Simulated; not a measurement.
# Ho2S4Rb2, r2SCAN: a self-consistent calculation at fixed positions

Program: an electronic-structure code (development build), plane waves with its own PAW datasets. The cell matches entry 4030786 of the Crystallography Open Database, at 1.017 times its volume per atom.

## Input

Lengths are in Å, energies in eV and positions fractional. Keys for the starting density, mixing and convergence are left out.

```yaml
crystal:
  lattice:
    - [4.05950241, 2.34375176, 15.314229]
    - [-2.02975121, 1.17187588, 7.6571145]
    - [0.0, -2.34375176, 7.6571145]
  atoms:
    - { symbol: Ho, position: [0.25, 0.5, 0.5], spin: 4.0 }
    - { symbol: Ho, position: [0.75, 0.5, 0.5], spin: -4.0 }
    - { symbol: S, position: [0.11545, 0.2309, 0.2309] }
    - { symbol: S, position: [0.61545, 0.2309, 0.2309] }
    - { symbol: S, position: [0.38455, 0.7691, 0.7691] }
    - { symbol: S, position: [0.88455, 0.7691, 0.7691] }
    - { symbol: Rb, position: [0.0, 0.0, 0.0] }
    - { symbol: Rb, position: [0.5, 0.0, 0.0] }
kpoints:
  mp_grid: { grid: [3, 5, 5], shift: [0.0, 0.0, 0.0] }
magnetization:
  spin_polarized: true
scf:
  occupations: { method: fermi_dirac, width: 0.0384 }
hamiltonian:
  pseudopotentials: { kind: paw }
  xc: r2scan
basis:
  ecutwfc: 500
```

## Result

- Free energy: -32860.2969 eV per cell, -4107.5371 eV per atom (its zero depends on the PAW datasets)
- Energy extrapolated to zero smearing: -32860.2969 eV per cell
- Valence electrons: 84
- k-points at the start of the run: 38 (the crystal's symmetry wasn't imposed)
- Spin: collinear
- Total spin moment of the cell: about 0.0 μB

Electrons near each atom are the smooth valence density's integral over a sphere (radii in Å: Ho 1.40, S 1.32, Rb 1.40). The spheres may overlap, only waves up to 11 Å⁻¹ are summed, and the values aren't ionic charges. The spin moments are the program's own, from other spheres that don't overlap.

| Atom | Electrons | Spin moment, μB |
|---|---|---|
| Ho 1 | 18.69 | 3.94 |
| Ho 2 | 18.69 | -3.94 |
| S 3 | 5.40 | 0.00 |
| S 4 | 5.40 | 0.00 |
| S 5 | 5.40 | 0.00 |
| S 6 | 5.40 | 0.00 |
| Rb 7 | 7.49 | 0.00 |
| Rb 8 | 7.49 | 0.00 |

Long-wave Fourier components of the smooth valence density, as its integral over the cell times exp(-iG·r), in electrons:

| h k l | d, Å | Re | Im |
|---|---|---|---|
| 2 1 1 | 7.657 | -30.5 | 0.00 |
| 4 2 2 | 3.829 | 30.1 | 0.00 |
| 0 1 0 | 3.475 | -17.7 | 0.00 |
| 2 0 0 | 3.475 | -17.7 | 0.00 |
| 0 0 1 | 3.475 | -17.7 | 0.00 |
| 2 0 1 | 3.362 | 25.7 | 0.00 |
| 0 1 1 | 3.362 | 25.7 | 0.00 |
| 2 1 0 | 3.362 | 25.7 | 0.00 |
| 2 2 1 | 2.998 | 44.7 | 0.00 |
| 4 1 1 | 2.998 | 44.7 | 0.00 |
| 2 1 2 | 2.998 | 44.7 | 0.00 |
| 4 1 2 | 2.792 | -12.6 | 0.00 |
| 2 2 2 | 2.792 | -12.6 | 0.00 |
| 4 2 1 | 2.792 | -12.6 | 0.00 |

This state isn't known to be the ground state. An open f shell has many self-consistent states, and a run often ends in a higher one.
